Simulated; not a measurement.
# Sb8Ag4Ce4, PBE: a self-consistent calculation at fixed positions

Program: an electronic-structure code (development build), plane waves with its own PAW datasets. The cell is a slab in vacuum. It was generated, and needn't be a real material.

## Input

Lengths are in Å, energies in eV and positions fractional. Keys for the starting density, mixing and convergence are left out.

```yaml
crystal:
  lattice:
    - [10.870029, 0.0, 0.0]
    - [0.163337, -4.373169, 0.0]
    - [0.0, 0.0, 20.215551]
  atoms:
    - { symbol: Sb, position: [0.987747, 0.27569, 0.161473] }
    - { symbol: Sb, position: [0.959876, 0.313966, 0.372369] }
    - { symbol: Sb, position: [0.995573, 0.736669, 0.060634] }
    - { symbol: Sb, position: [0.968448, 0.844963, 0.273742] }
    - { symbol: Ag, position: [0.472095, 0.278684, 0.157512] }
    - { symbol: Ag, position: [0.486673, 0.309988, 0.372561] }
    - { symbol: Ag, position: [0.511753, 0.731319, 0.047025] }
    - { symbol: Ag, position: [0.475441, 0.785517, 0.260906] }
    - { symbol: Sb, position: [0.661325, 0.259859, 0.053507] }
    - { symbol: Sb, position: [0.652387, 0.324992, 0.275436] }
    - { symbol: Sb, position: [0.319236, 0.796897, 0.154287] }
    - { symbol: Sb, position: [0.296359, 0.785925, 0.380561] }
    - { symbol: Ce, position: [0.231952, 0.24965, 0.059599] }
    - { symbol: Ce, position: [0.204356, 0.284891, 0.268969] }
    - { symbol: Ce, position: [0.74818, 0.78954, 0.162401] }
    - { symbol: Ce, position: [0.748949, 0.835158, 0.375167] }
kpoints:
  mp_grid: { grid: [2, 4, 1], shift: [0.0, 0.5, 0.0] }
magnetization:
  spin_polarized: false
scf:
  occupations: { method: fermi_dirac }
  lower_state_search: "off"
hamiltonian:
  pseudopotentials: { kind: paw }
  xc: pbe
basis:
  ecutwfc: 420
```

## Result

- Free energy: -108544.4540 eV per cell, -6784.0284 eV per atom (its zero depends on the PAW datasets)
- Energy extrapolated to zero smearing: -108543.9187 eV per cell
- Valence electrons: 244
- k-points at the start of the run: 4
- Spin: not polarised

Electrons near each atom are the smooth valence density's integral over a sphere (radii in Å: Sb 1.40, Ag 1.40, Ce 1.40). The spheres may overlap, only waves up to 11 Å⁻¹ are summed, and the values aren't ionic charges.

| Atom | Electrons |
|---|---|
| Sb 1 | 13.14 |
| Sb 2 | 13.13 |
| Sb 3 | 13.07 |
| Sb 4 | 13.16 |
| Ag 5 | 18.11 |
| Ag 6 | 18.00 |
| Ag 7 | 18.05 |
| Ag 8 | 18.07 |
| Sb 9 | 13.14 |
| Sb 10 | 13.22 |
| Sb 11 | 13.28 |
| Sb 12 | 13.01 |
| Ce 13 | 9.34 |
| Ce 14 | 9.27 |
| Ce 15 | 9.28 |
| Ce 16 | 9.35 |

Long-wave Fourier components of the smooth valence density, as the integral over the cell of the density times exp(-iG·r), in electrons:

| h k l | d, Å | Re | Im |
|---|---|---|---|
| 0 0 1 | 20.216 | 39.5 | -173 |
| 1 0 0 | 10.863 | -38.1 | -0.64 |
| 0 0 2 | 10.108 | -34.8 | -17.5 |
| 1 0 1 | 9.569 | -11.5 | 26.0 |
| 1 0 -1 | 9.569 | -8.09 | -24.5 |
| 1 0 2 | 7.400 | -1.17 | 6.41 |
| 1 0 -2 | 7.400 | 6.23 | -3.06 |
| 0 0 3 | 6.739 | 31.6 | -41.7 |
| 1 0 3 | 5.726 | -8.75 | 15.6 |
| 1 0 -3 | 5.726 | -2.41 | 4.09 |
| 2 0 0 | 5.431 | 50.4 | 11.0 |
| 2 0 1 | 5.245 | 27.2 | -50.3 |
| 2 0 -1 | 5.245 | 0.03 | 21.6 |
| 0 0 4 | 5.054 | -28.5 | -33.6 |

This state isn't known to be the ground state. Spin polarisation was switched off, and a magnetic state may lie much lower.
